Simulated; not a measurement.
# ScB4, r2SCAN: a self-consistent calculation at fixed positions

Program: an electronic-structure code (development build), plane waves with its own PAW datasets. The cell is a crystal's, with a point defect. It was generated, and needn't be a real material.

## Input

Lengths are in Å, energies in eV and positions fractional. Keys for the starting density, mixing and convergence are left out.

```yaml
crystal:
  lattice:
    - [1.702286, 2.631493, -3.582619]
    - [-1.586783, 2.587024, 0.017217]
    - [1.539897, 2.58217, 3.471734]
  atoms:
    - { symbol: Sc, position: [0.50883, 0.01986, 0.514021] }
    - { symbol: B, position: [0.431758, 0.308446, 0.94824] }
    - { symbol: B, position: [0.937431, 0.351669, 0.39085] }
    - { symbol: B, position: [0.091425, 0.674228, 0.576614] }
    - { symbol: B, position: [0.602541, 0.657538, 0.09554] }
kpoints:
  mp_grid: { grid: [4, 7, 4], shift: [0.0, 0.5, 0.0] }
magnetization:
  spin_polarized: false
scf:
  occupations: { method: fermi_dirac }
  lower_state_search: "off"
hamiltonian:
  pseudopotentials: { kind: paw }
  xc: r2scan
basis:
  ecutwfc: 500
```

## Result

- Free energy: -2766.4509 eV per cell, -553.2902 eV per atom (its zero depends on the PAW datasets)
- Energy extrapolated to zero smearing: -2766.4194 eV per cell
- Valence electrons: 23
- k-points at the start of the run: 58
- Spin: not polarised

Electrons near each atom are the smooth valence density's integral over a sphere (radii in Å: Sc 1.40, B 1.15). The spheres may overlap, only waves up to 11 Å⁻¹ are summed, and the values aren't ionic charges.

| Atom | Electrons |
|---|---|
| Sc 1 | 9.77 |
| B 2 | 3.00 |
| B 3 | 3.04 |
| B 4 | 2.93 |
| B 5 | 3.17 |

Long-wave Fourier components of the smooth valence density, as its integral over the cell times exp(-iG·r), in electrons:

| h k l | d, Å | Re | Im |
|---|---|---|---|
| 1 0 0 | 4.429 | -8.04 | 0.51 |
| 0 0 1 | 4.235 | -7.66 | -0.20 |
| 1 0 -1 | 3.524 | 0.25 | 0.82 |
| 0 1 1 | 2.794 | -5.81 | 1.34 |
| 1 1 0 | 2.775 | -6.09 | 1.03 |
| 1 0 1 | 2.743 | 3.38 | -0.47 |
| 0 1 0 | 2.713 | 3.52 | -0.71 |
| 1 1 1 | 2.597 | 3.42 | -1.31 |
| 2 0 0 | 2.215 | 6.19 | -0.80 |
| 2 0 -1 | 2.197 | -4.41 | 0.31 |
| 1 -1 -1 | 2.183 | 5.84 | 0.55 |
| 1 0 -2 | 2.124 | -4.29 | -1.05 |
| 1 1 -1 | 2.118 | 5.59 | -0.56 |
| 0 0 2 | 2.117 | 5.59 | -0.87 |

This state isn't known to be the ground state.
